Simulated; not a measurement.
# Tm2N2, PBEsol: a self-consistent calculation at fixed positions

Program: an electronic-structure code (development build), plane waves with its own PAW datasets. The cell is strained, with displaced atoms. It was generated, and needn't be a real material.

## Input

Lengths are in Å, energies in eV and positions fractional. Keys for the starting density, mixing and convergence are left out.

```yaml
crystal:
  lattice:
    - [-2.403077, 4.815041, 2.407973]
    - [2.401804, 7.6e-05, 2.406547]
    - [2.404188, 2.40923, -0.002308]
  atoms:
    - { symbol: Tm, position: [0.999806, 0.982071, 0.010679] }
    - { symbol: Tm, position: [0.528139, 0.480259, 0.04308] }
    - { symbol: "N", position: [0.232666, 0.743984, 0.570972] }
    - { symbol: "N", position: [0.731921, 0.226379, 0.503005] }
kpoints:
  mp_grid: { grid: [3, 6, 6], shift: [0.0, 0.0, 0.5] }
magnetization:
  spin_polarized: false
scf:
  occupations: { method: gaussian, width: 0.0595 }
  lower_state_search: "off"
hamiltonian:
  pseudopotentials: { kind: paw }
  xc: pbesol
basis:
  ecutwfc: 420
```

## Result

- Free energy: -26352.6201 eV per cell, -6588.1550 eV per atom (its zero depends on the PAW datasets)
- Energy extrapolated to zero smearing: -26352.6031 eV per cell
- Valence electrons: 56
- k-points at the start of the run: 54
- Spin: not polarised

Electrons near each atom are the smooth valence density's integral over a sphere (radii in Å: Tm 1.40, N 1.02). The spheres may overlap, only waves up to 11 Å⁻¹ are summed, and the values aren't ionic charges.

| Atom | Electrons |
|---|---|
| Tm 1 | 21.09 |
| Tm 2 | 21.15 |
| N 3 | 4.72 |
| N 4 | 4.86 |

Long-wave Fourier components of the smooth valence density, as its integral over the cell times exp(-iG·r), in electrons:

| h k l | d, Å | Re | Im |
|---|---|---|---|
| 1 0 0 | 5.558 | 0.29 | 3.55 |
| 1 0 1 | 2.905 | 2.97 | 5.46 |
| 0 1 0 | 2.903 | 0.40 | -0.16 |
| 0 1 1 | 2.899 | -1.67 | 3.23 |
| 0 0 1 | 2.781 | 23.3 | -3.57 |
| 2 0 0 | 2.779 | 22.8 | -6.61 |
| 1 1 1 | 2.778 | 23.0 | -3.91 |
| 1 -1 0 | 2.778 | 22.8 | -6.25 |
| 2 0 1 | 2.408 | 29.9 | -8.79 |
| 1 1 0 | 2.408 | 32.4 | 1.97 |
| 1 -1 -1 | 2.403 | 32.2 | 0.34 |
| 1 0 -1 | 2.209 | -0.92 | -0.69 |
| 2 1 1 | 2.209 | 2.84 | 6.76 |
| 2 -1 0 | 2.207 | 1.10 | 4.36 |

This state isn't known to be the ground state.
